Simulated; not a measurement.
# HfF6Rb2, a composed functional: a self-consistent calculation at fixed positions

Program: an electronic-structure code (development build), plane waves with its own PAW datasets. The cell is strained, with displaced atoms. It was generated, and needn't be a real material.

## Input

Lengths are in Å, energies in eV and positions fractional. Keys for the starting density, mixing and convergence are left out.

```yaml
crystal:
  lattice:
    - [6.164395, 0.090079, -0.033551]
    - [-3.004187, 5.410739, 0.066948]
    - [-0.026336, 0.045477, 5.009256]
  atoms:
    - { symbol: Hf, position: [0.993409, 0.996335, 0.007632] }
    - { symbol: F, position: [0.182889, 0.837909, 0.198549] }
    - { symbol: F, position: [0.174924, 0.326046, 0.200717] }
    - { symbol: F, position: [0.667002, 0.836955, 0.21753] }
    - { symbol: F, position: [0.823459, 0.167761, 0.794124] }
    - { symbol: F, position: [0.335727, 0.174089, 0.76802] }
    - { symbol: F, position: [0.836888, 0.668024, 0.783148] }
    - { symbol: Rb, position: [0.335613, 0.640563, 0.673162] }
    - { symbol: Rb, position: [0.661596, 0.334473, 0.319993] }
kpoints:
  mp_grid: { grid: [4, 4, 4], shift: [0.0, 0.5, 0.5] }
magnetization:
  spin_polarized: false
scf:
  occupations: { method: methfessel_paxton, width: 0.2548 }
  lower_state_search: "off"
hamiltonian:
  pseudopotentials: { kind: paw }
  xc: { exchange: rpbe, correlation: lyp }
basis:
  ecutwfc: 420
```

## Result

- Free energy: -27152.5524 eV per cell, -3016.9503 eV per atom (its zero depends on the PAW datasets)
- Energy extrapolated to zero smearing: -27152.5524 eV per cell
- Valence electrons: 86
- k-points at the start of the run: 32
- Spin: not polarised

Electrons near each atom are the smooth valence density's integral over a sphere (radii in Å: Hf 1.40, F 0.96, Rb 1.40). The spheres may overlap, only waves up to 11 Å⁻¹ are summed, and the values aren't ionic charges.

| Atom | Electrons |
|---|---|
| Hf 1 | 23.98 |
| F 2 | 6.71 |
| F 3 | 6.71 |
| F 4 | 6.71 |
| F 5 | 6.71 |
| F 6 | 6.69 |
| F 7 | 6.70 |
| Rb 8 | 7.45 |
| Rb 9 | 7.45 |

Long-wave Fourier components of the smooth valence density, as its integral over the cell times exp(-iG·r), in electrons:

| h k l | d, Å | Re | Im |
|---|---|---|---|
| 0 1 0 | 5.453 | 21.3 | -0.59 |
| 1 0 0 | 5.433 | 20.4 | 0.53 |
| 1 -1 0 | 5.300 | 22.9 | 0.52 |
| 0 0 1 | 5.008 | 25.1 | -0.73 |
| 0 1 1 | 3.723 | 25.7 | -1.62 |
| 1 0 -1 | 3.683 | 26.0 | 0.88 |
| 1 0 1 | 3.681 | 21.3 | 0.39 |
| 1 -1 -1 | 3.674 | 19.6 | 1.16 |
| 0 1 -1 | 3.655 | 20.6 | 2.73 |
| 1 -1 1 | 3.607 | 23.6 | 0.27 |
| 1 1 0 | 3.172 | 15.2 | 2.20 |
| 1 -2 0 | 3.092 | 14.8 | 0.01 |
| 2 -1 0 | 3.081 | 14.9 | -0.46 |
| 0 2 0 | 2.727 | -2.50 | 0.69 |

This state isn't known to be the ground state.
